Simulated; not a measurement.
# Y2Ir4Si4, r2SCAN: a self-consistent calculation at fixed positions

Program: an electronic-structure code (development build), plane waves with its own PAW datasets. The cell is a slab in vacuum. It was generated, and needn't be a real material.

## Input

Lengths are in Å, energies in eV and positions fractional. Keys for the starting density, mixing and convergence are left out.

```yaml
crystal:
  lattice:
    - [5.681671, 0.0, 0.0]
    - [-1.454411, -3.941935, 0.0]
    - [0.0, 0.0, 23.19282699]
  atoms:
    - { symbol: "Y", position: [0.205, 0.113886, 0.47759421] }
    - { symbol: "Y", position: [0.520306, 0.144906, 0.63350738] }
    - { symbol: Ir, position: [0.668843, 0.874096, 0.44321352] }
    - { symbol: Ir, position: [0.888296, 0.816523, 0.59539274] }
    - { symbol: Ir, position: [0.503492, 0.306909, 0.36649262] }
    - { symbol: Ir, position: [0.800461, 0.292675, 0.52184713] }
    - { symbol: Si, position: [0.361593, 0.727931, 0.39051225] }
    - { symbol: Si, position: [0.620438, 0.775523, 0.52922215] }
    - { symbol: Si, position: [0.898065, 0.35632, 0.41799697] }
    - { symbol: Si, position: [0.155622, 0.510852, 0.57979772] }
kpoints:
  mp_grid: { grid: [4, 5, 1], shift: [0.0, 0.0, 0.0] }
magnetization:
  spin_polarized: false
scf:
  occupations: { method: cold, width: 0.0398 }
  lower_state_search: "off"
hamiltonian:
  pseudopotentials: { kind: paw }
  xc: r2scan
efield:
  axis: 3
  dipole_correction: true
basis:
  ecutwfc: 500
```

## Result

- Free energy: -58069.2711 eV per cell, -5806.9271 eV per atom (its zero depends on the PAW datasets)
- Energy extrapolated to zero smearing: -58069.2705 eV per cell
- Valence electrons: 106
- k-points at the start of the run: 11
- Spin: not polarised

Electrons near each atom are the smooth valence density's integral over a sphere (radii in Å: Y 1.40, Ir 1.40, Si 1.40). The spheres may overlap, only waves up to 11 Å⁻¹ are summed, and the values aren't ionic charges.

| Atom | Electrons |
|---|---|
| Y 1 | 8.95 |
| Y 2 | 8.78 |
| Ir 3 | 17.06 |
| Ir 4 | 16.32 |
| Ir 5 | 16.11 |
| Ir 6 | 16.72 |
| Si 7 | 4.51 |
| Si 8 | 5.46 |
| Si 9 | 4.12 |
| Si 10 | 3.67 |

Long-wave Fourier components of the smooth valence density, as its integral over the cell times exp(-iG·r), in electrons:

| h k l | d, Å | Re | Im |
|---|---|---|---|
| 0 0 1 | 23.193 | -89.3 | -1.93 |
| 0 0 2 | 11.596 | 49.2 | 2.17 |
| 0 0 3 | 7.731 | -8.17 | -0.67 |
| 0 0 4 | 5.798 | -14.8 | -0.74 |
| 1 0 0 | 5.330 | -11.5 | 27.8 |
| 1 0 1 | 5.195 | 1.56 | -11.3 |
| 1 0 -1 | 5.195 | 9.97 | -39.0 |
| 1 0 2 | 4.843 | 13.1 | -2.82 |
| 1 0 -2 | 4.843 | 0.42 | 39.5 |
| 0 0 5 | 4.639 | 15.4 | -0.05 |
| 1 0 3 | 4.388 | -21.7 | 9.84 |
| 1 0 -3 | 4.388 | -10.3 | -28.9 |
| 0 1 0 | 3.942 | 12.4 | -10.6 |
| 1 0 4 | 3.924 | 18.0 | -9.70 |

This state isn't known to be the ground state.
